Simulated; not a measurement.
# Ga3Ti2Ir4ScCu2, PBE: a self-consistent calculation at fixed positions

Program: an electronic-structure code (development build), plane waves with its own PAW datasets. The cell is a stack of two films. It was generated, and needn't be a real material.

## Input

Lengths are in Å, energies in eV and positions fractional. Keys for the starting density, mixing and convergence are left out.

```yaml
crystal:
  lattice:
    - [6.245964, -0.199798, -0.062422]
    - [-0.141279, 4.362903, 0.080923]
    - [-0.075422, 0.138276, 7.154028]
  atoms:
    - { symbol: Ga, position: [0.188387, 0.24348, 0.130176] }
    - { symbol: Ga, position: [0.667891, 0.722885, 0.428216] }
    - { symbol: Ti, position: [0.69237, 0.234623, 0.142505] }
    - { symbol: Ti, position: [0.163211, 0.723038, 0.434274] }
    - { symbol: Ir, position: [0.414343, 0.749995, 0.1429] }
    - { symbol: Ir, position: [0.937682, 0.223283, 0.427633] }
    - { symbol: Ir, position: [0.938835, 0.740975, 0.122569] }
    - { symbol: Ir, position: [0.429811, 0.227043, 0.425967] }
    - { symbol: Sc, position: [0.435564, 0.814726, 0.795228] }
    - { symbol: Cu, position: [0.19396, 0.34249, 0.771255] }
    - { symbol: Cu, position: [0.688337, 0.335829, 0.791102] }
    - { symbol: Ga, position: [0.920477, 0.829468, 0.783083] }
kpoints:
  mp_grid: { grid: [3, 4, 3], shift: [0.5, 0.0, 0.5] }
magnetization:
  spin_polarized: false
scf:
  occupations: { method: fermi_dirac }
  lower_state_search: "off"
hamiltonian:
  pseudopotentials: { kind: paw }
  xc: pbe
basis:
  ecutwfc: 420
```

## Result

- Free energy: -79479.4153 eV per cell, -6623.2846 eV per atom (its zero depends on the PAW datasets)
- Energy extrapolated to zero smearing: -79479.2934 eV per cell
- Valence electrons: 180
- k-points at the start of the run: 19
- Spin: not polarised

Electrons near each atom are the smooth valence density's integral over a sphere (radii in Å: Ga 1.40, Ti 1.40, Ir 1.40, Sc 1.40, Cu 1.40). The spheres may overlap, only waves up to 11 Å⁻¹ are summed, and the values aren't ionic charges.

| Atom | Electrons |
|---|---|
| Ga 1 | 12.34 |
| Ga 2 | 12.26 |
| Ti 3 | 11.12 |
| Ti 4 | 11.14 |
| Ir 5 | 16.13 |
| Ir 6 | 15.99 |
| Ir 7 | 16.01 |
| Ir 8 | 15.99 |
| Sc 9 | 9.75 |
| Cu 10 | 18.47 |
| Cu 11 | 18.51 |
| Ga 12 | 12.09 |

Long-wave Fourier components of the smooth valence density, as its integral over the cell times exp(-iG·r), in electrons:

| h k l | d, Å | Re | Im |
|---|---|---|---|
| 0 0 1 | 7.149 | -0.43 | -6.76 |
| 1 0 0 | 6.235 | 2.71 | -0.87 |
| 1 0 -1 | 4.743 | 4.57 | -2.46 |
| 1 0 1 | 4.656 | -1.67 | 1.27 |
| 0 1 0 | 4.354 | -7.98 | -11.1 |
| 0 1 1 | 3.781 | 10.4 | -2.75 |
| 1 -1 0 | 3.682 | 4.49 | 0.39 |
| 0 1 -1 | 3.659 | -13.5 | 16.4 |
| 0 0 2 | 3.575 | -22.7 | 11.2 |
| 1 1 0 | 3.467 | -2.15 | 2.91 |
| 1 -1 -1 | 3.331 | -3.85 | -5.53 |
| 1 -1 1 | 3.218 | -1.10 | 0.76 |
| 1 1 1 | 3.143 | -3.40 | 2.19 |
| 1 0 -2 | 3.127 | 7.99 | 4.22 |

This state isn't known to be the ground state.
